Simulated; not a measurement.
# LaO3Mn, a composed functional: a self-consistent calculation at fixed positions

Program: an electronic-structure code (development build), plane waves with its own PAW datasets. The cell is strained, with displaced atoms. It was generated, and needn't be a real material.

## Input

Lengths are in Å, energies in eV and positions fractional. Keys for the starting density, mixing and convergence are left out.

```yaml
crystal:
  lattice:
    - [4.055144, -0.054016, -0.023433]
    - [-0.054016, 3.952979, -0.09458]
    - [-0.023433, -0.09458, 3.934491]
  atoms:
    - { symbol: La, position: [0.957083, 0.965755, 0.94986], spin: 0.0 }
    - { symbol: O, position: [0.568168, 0.54093, 0.027163], spin: 0.0 }
    - { symbol: O, position: [0.055672, 0.480951, 0.486676], spin: 0.0 }
    - { symbol: O, position: [0.465188, 0.072251, 0.5222], spin: 0.0 }
    - { symbol: Mn, position: [0.509991, 0.482431, 0.532771], spin: 4.5 }
kpoints:
  mp_grid: { grid: [3, 3, 3], shift: [0, 0, 0] }
magnetization:
  spin_polarized: true
scf:
  occupations: { method: fermi_dirac }
hamiltonian:
  pseudopotentials: { kind: paw }
  xc:
    exchange: pbe
    correlation: pbe
    exx: { coeff: 0.326, omega: 0.327 }
basis:
  ecutwfc: 420
```

## Result

The hybrid ran on the mesh above. Its free energy and density were then corrected to a 5×5×5 mesh, by adding the change that a PBE run showed between the two meshes.

- Free energy: -11859.1873 eV per cell, -2371.8375 eV per atom (its zero depends on the PAW datasets)
- Valence electrons: 44
- k-points at the start of the run: 14
- Spin: collinear
- Total spin moment of the cell: about 3.9 μB

Electrons near each atom are the smooth valence density's integral over a sphere (radii in Å: La 1.40, O 0.95, Mn 1.40). The spheres may overlap, only waves up to 11 Å⁻¹ are summed, and the values aren't ionic charges. The spin moments are the program's own, from other spheres that don't overlap.

| Atom | Electrons | Spin moment, μB |
|---|---|---|
| La 1 | 8.07 | 0.01 |
| O 2 | 5.78 | 0.10 |
| O 3 | 5.75 | 0.04 |
| O 4 | 5.88 | 0.02 |
| Mn 5 | 15.90 | 2.92 |

Long-wave Fourier components of the smooth valence density, as the integral over the cell of the density times exp(-iG·r), in electrons:

| h k l | d, Å | Re | Im |
|---|---|---|---|
| 1 0 0 | 4.054 | -11.0 | 1.60 |
| 0 1 0 | 3.949 | -11.6 | -1.63 |
| 0 0 1 | 3.931 | -11.1 | 3.60 |
| 1 -1 0 | 2.868 | 10.4 | -3.06 |
| 0 1 -1 | 2.855 | 8.87 | 4.68 |
| 1 0 -1 | 2.840 | 9.23 | 5.80 |
| 1 0 1 | 2.804 | 8.89 | 3.34 |
| 1 1 0 | 2.791 | 7.78 | 1.35 |
| 0 1 1 | 2.721 | 9.23 | 5.82 |
| 1 -1 1 | 2.346 | 4.39 | 3.36 |
| 1 1 -1 | 2.323 | 4.32 | -5.13 |
| 1 -1 -1 | 2.289 | 2.89 | -0.10 |
| 1 1 1 | 2.231 | 2.25 | -1.72 |
| 2 0 0 | 2.027 | 16.0 | -3.25 |

This state isn't known to be the ground state. The atoms' spin moments are those before the correction to the finer mesh.
